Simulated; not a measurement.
# Cs2Gd2S4, PBE: a self-consistent calculation at fixed positions

Program: an electronic-structure code (development build), plane waves with its own PAW datasets. The cell is a slab in vacuum. It was generated, and needn't be a real material.

## Input

Lengths are in Å, energies in eV and positions fractional. Keys for the starting density, mixing and convergence are left out.

```yaml
crystal:
  lattice:
    - [4.102412, 0.0, 0.0]
    - [-0.057301, -16.13129, 0.0]
    - [0.0, 0.0, 11.798753]
  atoms:
    - { symbol: Cs, position: [0.742925, 0.245948, 0.041657] }
    - { symbol: Cs, position: [0.712075, 0.756316, 0.2311] }
    - { symbol: Gd, position: [0.289622, 0.008207, 0.132263] }
    - { symbol: Gd, position: [0.255741, 0.489846, 0.12129] }
    - { symbol: S, position: [0.780914, 0.597292, 0.054681] }
    - { symbol: S, position: [0.704383, 0.091783, 0.245709] }
    - { symbol: S, position: [0.764169, 0.897976, 0.056005] }
    - { symbol: S, position: [0.785678, 0.40381, 0.243309] }
kpoints:
  mp_grid: { grid: [5, 2, 1], shift: [0.5, 0.5, 0.0] }
magnetization:
  spin_polarized: false
scf:
  occupations: { method: fermi_dirac }
  lower_state_search: "off"
hamiltonian:
  pseudopotentials: { kind: paw }
  xc: pbe
basis:
  ecutwfc: 420
```

## Result

- Free energy: -33607.6772 eV per cell, -4200.9596 eV per atom (its zero depends on the PAW datasets)
- Energy extrapolated to zero smearing: -33606.8035 eV per cell
- Valence electrons: 78
- k-points at the start of the run: 5
- Spin: not polarised

Electrons near each atom are the smooth valence density's integral over a sphere (radii in Å: Cs 1.40, Gd 1.40, S 1.32). The spheres may overlap, only waves up to 11 Å⁻¹ are summed, and the values aren't ionic charges.

| Atom | Electrons |
|---|---|
| Cs 1 | 6.67 |
| Cs 2 | 6.69 |
| Gd 3 | 15.79 |
| Gd 4 | 15.75 |
| S 5 | 5.21 |
| S 6 | 5.23 |
| S 7 | 5.21 |
| S 8 | 5.15 |

Long-wave Fourier components of the smooth valence density, as the integral over the cell of the density times exp(-iG·r), in electrons:

| h k l | d, Å | Re | Im |
|---|---|---|---|
| 0 1 0 | 16.131 | 0.54 | -1.61 |
| 0 0 1 | 11.799 | 44.0 | -50.4 |
| 0 1 1 | 9.523 | -0.85 | -2.62 |
| 0 1 -1 | 9.523 | -0.63 | -0.13 |
| 0 2 0 | 8.066 | 25.3 | 0.83 |
| 0 2 1 | 6.659 | 18.3 | -18.5 |
| 0 2 -1 | 6.659 | 16.7 | 19.0 |
| 0 0 2 | 5.899 | -3.78 | -42.2 |
| 0 1 2 | 5.540 | -2.38 | -1.28 |
| 0 1 -2 | 5.540 | -2.28 | -1.30 |
| 0 3 0 | 5.377 | -1.08 | -5.16 |
| 0 3 1 | 4.893 | -15.2 | 9.30 |
| 0 3 -1 | 4.893 | 12.3 | 9.71 |
| 0 2 2 | 4.762 | -0.68 | -26.3 |

This state isn't known to be the ground state. Spin polarisation was switched off, and a magnetic state may lie much lower.
